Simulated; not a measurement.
# MoHGeGa, a composed functional: a self-consistent calculation at fixed positions

Program: an electronic-structure code (development build), plane waves with its own PAW datasets. The cell is a known structure type with other elements put in, then strained and with its atoms displaced. It was generated, and needn't be a real material.

## Input

Lengths are in Å, energies in eV and positions fractional. Keys for the starting density, mixing and convergence are left out.

```yaml
crystal:
  lattice:
    - [3.885462, 0.00556, -0.009849]
    - [-1.937916, 3.358379, -0.013492]
    - [-0.011591, -0.025027, 4.580382]
  atoms:
    - { symbol: Mo, position: [0.997108, 0.952969, 0.945121] }
    - { symbol: H, position: [0.693526, 0.386403, 0.869438] }
    - { symbol: Ge, position: [0.388455, 0.705746, 0.436082] }
    - { symbol: Ga, position: [0.629127, 0.335383, 0.541074] }
kpoints:
  mp_grid: { grid: [5, 5, 4], shift: [0.5, 0.5, 0.5] }
magnetization:
  spin_polarized: false
scf:
  occupations: { method: fermi_dirac }
  lower_state_search: "off"
hamiltonian:
  pseudopotentials: { kind: paw }
  xc: { exchange: { rpw86: 0.23, b88: 0.77 }, correlation: pbesol }
basis:
  ecutwfc: 420
```

## Result

- Free energy: -13115.5856 eV per cell, -3278.8964 eV per atom (its zero depends on the PAW datasets)
- Energy extrapolated to zero smearing: -13115.5073 eV per cell
- Valence electrons: 42
- k-points at the start of the run: 50
- Spin: not polarised

Electrons near each atom are the smooth valence density's integral over a sphere (radii in Å: Mo 1.40, H 0.66, Ge 1.40, Ga 1.40). The spheres may overlap, only waves up to 11 Å⁻¹ are summed, and the values aren't ionic charges.

| Atom | Electrons |
|---|---|
| Mo 1 | 12.32 |
| H 2 | 0.74 |
| Ge 3 | 13.37 |
| Ga 4 | 12.89 |

Long-wave Fourier components of the smooth valence density, as its integral over the cell times exp(-iG·r), in electrons:

| h k l | d, Å | Re | Im |
|---|---|---|---|
| 0 0 1 | 4.580 | -10.7 | 2.42 |
| 1 0 0 | 3.368 | -6.20 | 1.21 |
| 0 1 0 | 3.361 | -0.12 | 3.75 |
| 1 -1 0 | 3.360 | 1.17 | -2.96 |
| 1 0 -1 | 2.726 | 22.9 | -3.50 |
| 0 1 -1 | 2.724 | 7.51 | -1.03 |
| 1 -1 1 | 2.711 | 18.2 | 1.13 |
| 1 -1 -1 | 2.708 | 5.27 | -4.85 |
| 1 0 1 | 2.701 | 14.1 | 3.34 |
| 0 1 1 | 2.696 | 17.2 | 2.48 |
| 0 0 2 | 2.290 | 16.5 | 6.08 |
| 1 1 0 | 1.943 | 16.9 | -1.38 |
| 2 -1 0 | 1.943 | 16.9 | -1.01 |
| 1 -2 0 | 1.939 | 17.3 | 0.68 |

This state isn't known to be the ground state.
